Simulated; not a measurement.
# As2Te2Zr2, a composed functional: a self-consistent calculation at fixed positions

Program: an electronic-structure code (development build), plane waves with its own PAW datasets. The cell is a known structure type with other elements put in, at an estimated volume. It was generated, and needn't be a real material.

## Input

Lengths are in Å, energies in eV and positions fractional. Keys for the starting density, mixing and convergence are left out.

```yaml
crystal:
  lattice:
    - [0.0, 3.970897, 0.0]
    - [3.970897, 0.0, 0.0]
    - [1.985448, 1.985448, -8.262335]
  atoms:
    - { symbol: As, position: [0.5, 0.0, 0.0] }
    - { symbol: As, position: [0.0, 0.5, 0.0] }
    - { symbol: Te, position: [0.3122, 0.3122, 0.3756] }
    - { symbol: Te, position: [0.6878, 0.6878, 0.6244] }
    - { symbol: Zr, position: [0.1199, 0.1199, 0.7602] }
    - { symbol: Zr, position: [0.8801, 0.8801, 0.2398] }
kpoints:
  mp_grid: { grid: [3, 3, 2], shift: [0, 0, 0] }
magnetization:
  spin_polarized: false
scf:
  occupations: { method: fermi_dirac, width: 0.052 }
hamiltonian:
  pseudopotentials: { kind: paw }
  xc: { preset: r2scan0, exx: 0.148 }
basis:
  ecutwfc: 500
```

## Result

The hybrid ran on the mesh above. Its free energy and density were then corrected to a 5×5×2 mesh, by adding the change that an r2SCAN run showed between the two meshes.

- Free energy: -32111.9629 eV per cell, -5351.9938 eV per atom (its zero depends on the PAW datasets)
- Valence electrons: 86
- k-points at the start of the run: 8
- Spin: not polarised

Electrons near each atom are the smooth valence density's integral over a sphere (radii in Å: As 1.40, Te 1.40, Zr 1.40). The spheres may overlap, only waves up to 11 Å⁻¹ are summed, and the values aren't ionic charges.

| Atom | Electrons |
|---|---|
| As 1 | 14.22 |
| As 2 | 14.22 |
| Te 3 | 14.28 |
| Te 4 | 14.28 |
| Zr 5 | 9.91 |
| Zr 6 | 9.91 |

Long-wave Fourier components of the smooth valence density, as its integral over the cell times exp(-iG·r), in electrons:

| h k l | d, Å | Re | Im |
|---|---|---|---|
| 0 0 1 | 8.262 | 8.65 | 0.00 |
| 0 0 2 | 4.131 | 8.41 | 0.00 |
| 0 1 0 | 3.861 | 2.26 | 0.00 |
| 0 1 1 | 3.861 | 2.25 | 0.00 |
| 1 0 0 | 3.861 | 2.26 | 0.00 |
| 1 0 1 | 3.861 | 2.25 | 0.00 |
| 0 1 2 | 3.221 | 10.5 | 0.00 |
| 0 1 -1 | 3.221 | 10.4 | 0.00 |
| 1 0 2 | 3.221 | 10.5 | 0.00 |
| 1 0 -1 | 3.221 | 10.4 | 0.00 |
| 1 1 1 | 2.808 | 9.12 | 0.00 |
| 1 -1 0 | 2.808 | 9.15 | 0.00 |
| 0 0 3 | 2.754 | 29.0 | 0.00 |
| 1 1 0 | 2.659 | -29.8 | 0.00 |

This state isn't known to be the ground state.
